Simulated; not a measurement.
# Cr2F5, r2SCAN +U: a self-consistent calculation at fixed positions

Program: an electronic-structure code (development build), plane waves with its own PAW datasets. The cell is a crystal's, with a point defect. It was generated, and needn't be a real material.

## Input

Lengths are in Å, energies in eV and positions fractional. Keys for the starting density, mixing and convergence are left out.

```yaml
crystal:
  lattice:
    - [4.683993, 0.019487, 0.028268]
    - [-2.31031, 1.431375, 4.231837]
    - [2.325121, -4.186158, -0.025774]
  atoms:
    - { symbol: Cr, position: [0.024733, 0.001322, 0.963425], spin: 3.0 }
    - { symbol: Cr, position: [0.493942, 0.481824, 0.44104], spin: -3.0 }
    - { symbol: F, position: [0.269152, 0.769859, 0.618617] }
    - { symbol: F, position: [0.608202, 0.797853, 0.909348] }
    - { symbol: F, position: [0.085725, 0.226896, 0.716018] }
    - { symbol: F, position: [0.765009, 0.257853, 0.354664] }
    - { symbol: F, position: [0.353664, 0.208885, 0.084974] }
kpoints:
  mp_grid: { grid: [5, 4, 5], shift: [0.5, 0.5, 0.5] }
magnetization:
  spin_polarized: true
scf:
  occupations: { method: cold, width: 0.1903 }
hamiltonian:
  pseudopotentials: { kind: paw }
  xc: r2scan
  hubbard:
    projectors: all-electron-ortho-atomic
    sites: [{ species: Cr, l: d, u_eff: 2.18 }]
    double_counting: amf
basis:
  ecutwfc: 500
```

## Result

- Free energy: -10818.2056 eV per cell, -1545.4579 eV per atom (its zero depends on the PAW datasets)
- Energy extrapolated to zero smearing: -10818.2056 eV per cell
- Valence electrons: 63
- k-points at the start of the run: 50
- Spin: collinear
- Total spin moment of the cell: about -1.0 μB

Electrons near each atom are the smooth valence density's integral over a sphere (radii in Å: Cr 1.40, F 0.96). The spheres may overlap, only waves up to 11 Å⁻¹ are summed, and the values aren't ionic charges. The spin moments are the program's own, from other spheres that don't overlap.

| Atom | Electrons | Spin moment, μB |
|---|---|---|
| Cr 1 | 15.76 | 1.91 |
| Cr 2 | 14.23 | -2.65 |
| F 3 | 6.92 | 0.02 |
| F 4 | 6.79 | 0.04 |
| F 5 | 6.80 | -0.01 |
| F 6 | 6.84 | -0.01 |
| F 7 | 6.99 | 0.04 |

Long-wave Fourier components of the smooth valence density, as the integral over the cell of the density times exp(-iG·r), in electrons:

| h k l | d, Å | Re | Im |
|---|---|---|---|
| 0 1 0 | 4.232 | 4.80 | -7.64 |
| 0 0 1 | 3.960 | 1.26 | 4.08 |
| 1 0 0 | 3.928 | -3.59 | -6.09 |
| 1 -1 1 | 3.880 | 2.98 | 1.15 |
| 0 1 -1 | 3.532 | 30.7 | -6.34 |
| 1 0 1 | 3.431 | 18.4 | 8.56 |
| 1 -1 0 | 3.415 | 17.5 | 3.43 |
| 1 1 0 | 2.535 | 15.4 | -7.52 |
| 0 1 1 | 2.508 | 9.71 | 7.46 |
| 1 -2 1 | 2.503 | 15.9 | -1.12 |
| 1 0 -1 | 2.410 | 2.68 | -8.01 |
| 1 -1 2 | 2.393 | 8.07 | 1.99 |
| 2 -1 1 | 2.342 | -0.38 | 4.49 |
| 0 2 -1 | 2.191 | 1.87 | 2.22 |

This state isn't known to be the ground state.
